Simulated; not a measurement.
# LaSn3, PBE: a self-consistent calculation at fixed positions

Program: an electronic-structure code (development build), plane waves with its own PAW datasets. The cell is a known structure type with other elements put in, then strained and with its atoms displaced. It was generated, and needn't be a real material.

## Input

Lengths are in Å, energies in eV and positions fractional. Keys for the starting density, mixing and convergence are left out.

```yaml
crystal:
  lattice:
    - [4.727093, -0.022295, -0.001304]
    - [-0.022295, 4.687863, 0.005586]
    - [-0.001304, 0.005586, 4.706443]
  atoms:
    - { symbol: La, position: [0.980136, 0.073157, 0.952648] }
    - { symbol: Sn, position: [0.990557, 0.487573, 0.436195] }
    - { symbol: Sn, position: [0.512173, 0.997591, 0.481153] }
    - { symbol: Sn, position: [0.558902, 0.477711, 0.027343] }
kpoints:
  mp_grid: { grid: [4, 4, 4], shift: [0.0, 0.5, 0.5] }
magnetization:
  spin_polarized: false
scf:
  occupations: { method: fermi_dirac }
  lower_state_search: "off"
hamiltonian:
  pseudopotentials: { kind: paw }
  xc: pbe
basis:
  ecutwfc: 420
```

## Result

- Free energy: -24323.6357 eV per cell, -6080.9089 eV per atom (its zero depends on the PAW datasets)
- Energy extrapolated to zero smearing: -24323.5965 eV per cell
- Valence electrons: 53
- k-points at the start of the run: 32
- Spin: not polarised

Electrons near each atom are the smooth valence density's integral over a sphere (radii in Å: La 1.40, Sn 1.40). The spheres may overlap, only waves up to 11 Å⁻¹ are summed, and the values aren't ionic charges.

| Atom | Electrons |
|---|---|
| La 1 | 8.41 |
| Sn 2 | 12.33 |
| Sn 3 | 12.26 |
| Sn 4 | 12.37 |

Long-wave Fourier components of the smooth valence density, as the integral over the cell of the density times exp(-iG·r), in electrons:

| h k l | d, Å | Re | Im |
|---|---|---|---|
| 1 0 0 | 4.727 | -3.19 | 6.33 |
| 0 0 1 | 4.706 | -3.43 | -5.33 |
| 0 1 0 | 4.688 | -4.49 | -5.36 |
| 1 -1 0 | 3.344 | -6.14 | -0.69 |
| 1 0 -1 | 3.336 | -3.74 | 2.23 |
| 1 0 1 | 3.334 | -2.44 | 2.96 |
| 0 1 1 | 3.325 | -5.19 | 2.37 |
| 0 1 -1 | 3.317 | -5.47 | -7.85 |
| 1 1 0 | 3.313 | -4.55 | -4.24 |
| 1 -1 -1 | 2.729 | 24.2 | -6.12 |
| 1 -1 1 | 2.724 | 22.2 | 0.84 |
| 1 1 1 | 2.711 | 23.8 | 1.20 |
| 1 1 -1 | 2.707 | 24.5 | -5.63 |
| 2 0 0 | 2.364 | 19.7 | -3.92 |

This state isn't known to be the ground state.
